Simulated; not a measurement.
# AgNMn3, r2SCAN with spin-orbit coupling: a self-consistent calculation at fixed positions

Program: an electronic-structure code (development build), plane waves with its own PAW datasets. The cell matches entry 1509463 of the Crystallography Open Database, at 0.987 times its volume per atom.

## Input

Lengths are in Å, energies in eV and positions fractional. Keys for the starting density, mixing and convergence are left out.

```yaml
crystal:
  lattice:
    - [4.002536, 0.0, 0.0]
    - [0.0, 4.002536, 0.0]
    - [0.0, 0.0, 4.002536]
  atoms:
    - { symbol: Ag, position: [0.0, 0.0, 0.0] }
    - { symbol: "N", position: [0.5, 0.5, 0.5] }
    - { symbol: Mn, position: [0.0, 0.5, 0.5], spin: 4.5, spin_axis: [0.0, 0.0, 1.0] }
    - { symbol: Mn, position: [0.5, 0.0, 0.5], spin: 4.5, spin_axis: [0.0, 0.0, 1.0] }
    - { symbol: Mn, position: [0.5, 0.5, 0.0], spin: 4.5, spin_axis: [0.0, 0.0, 1.0] }
kpoints:
  mp_grid: { grid: [5, 5, 5], shift: [0.5, 0.5, 0.5] }
magnetization:
  noncollinear: true
  spin_orbit: true
scf:
  occupations: { method: gaussian, width: 0.1391 }
hamiltonian:
  pseudopotentials: { kind: paw_fr }
  xc: r2scan
basis:
  ecutwfc: 500
```

## Result

- Free energy: -19691.3298 eV per cell, -3938.2660 eV per atom (its zero depends on the PAW datasets)
- Energy extrapolated to zero smearing: -19691.3242 eV per cell
- Valence electrons: 69
- k-points at the start of the run: 18
- Spin: spinor wavefunctions
- Total spin moment of the cell: about (0.0, 0.0, 10.9) μB

Electrons near each atom are the smooth valence density's integral over a sphere (radii in Å: Ag 1.40, N 1.02, Mn 1.40). The spheres may overlap, only waves up to 11 Å⁻¹ are summed, and the values aren't ionic charges. The spin moments are the program's own, under a smooth weight round each atom that overlaps its neighbours', so an atom can show some of a neighbour's spin and they needn't add up to the total.

| Atom | Electrons | Spin moment (x, y, z), μB |
|---|---|---|
| Ag 1 | 18.29 | 0.00, 0.00, 0.07 |
| N 2 | 5.14 | 0.00, 0.00, 0.72 |
| Mn 3 | 14.62 | 0.00, 0.00, 3.43 |
| Mn 4 | 14.62 | 0.00, 0.00, 3.43 |
| Mn 5 | 14.62 | 0.00, 0.00, 3.43 |

Long-wave Fourier components of the smooth valence density, as its integral over the cell times exp(-iG·r), in electrons:

| h k l | d, Å | Re | Im |
|---|---|---|---|
| 0 0 1 | 4.003 | -0.99 | 0.00 |
| 0 1 0 | 4.003 | -0.99 | 0.00 |
| 1 0 0 | 4.003 | -0.99 | 0.00 |
| 0 1 1 | 2.830 | 5.29 | 0.00 |
| 0 1 -1 | 2.830 | 5.29 | 0.00 |
| 1 0 1 | 2.830 | 5.29 | 0.00 |
| 1 0 -1 | 2.830 | 5.29 | 0.00 |
| 1 1 0 | 2.830 | 5.29 | 0.00 |
| 1 -1 0 | 2.830 | 5.29 | 0.00 |
| 1 1 1 | 2.311 | 33.0 | 0.00 |
| 1 1 -1 | 2.311 | 33.0 | 0.00 |
| 1 -1 1 | 2.311 | 33.0 | 0.00 |
| 1 -1 -1 | 2.311 | 33.0 | 0.00 |
| 0 0 2 | 2.001 | 33.0 | 0.00 |

This state isn't known to be the ground state.
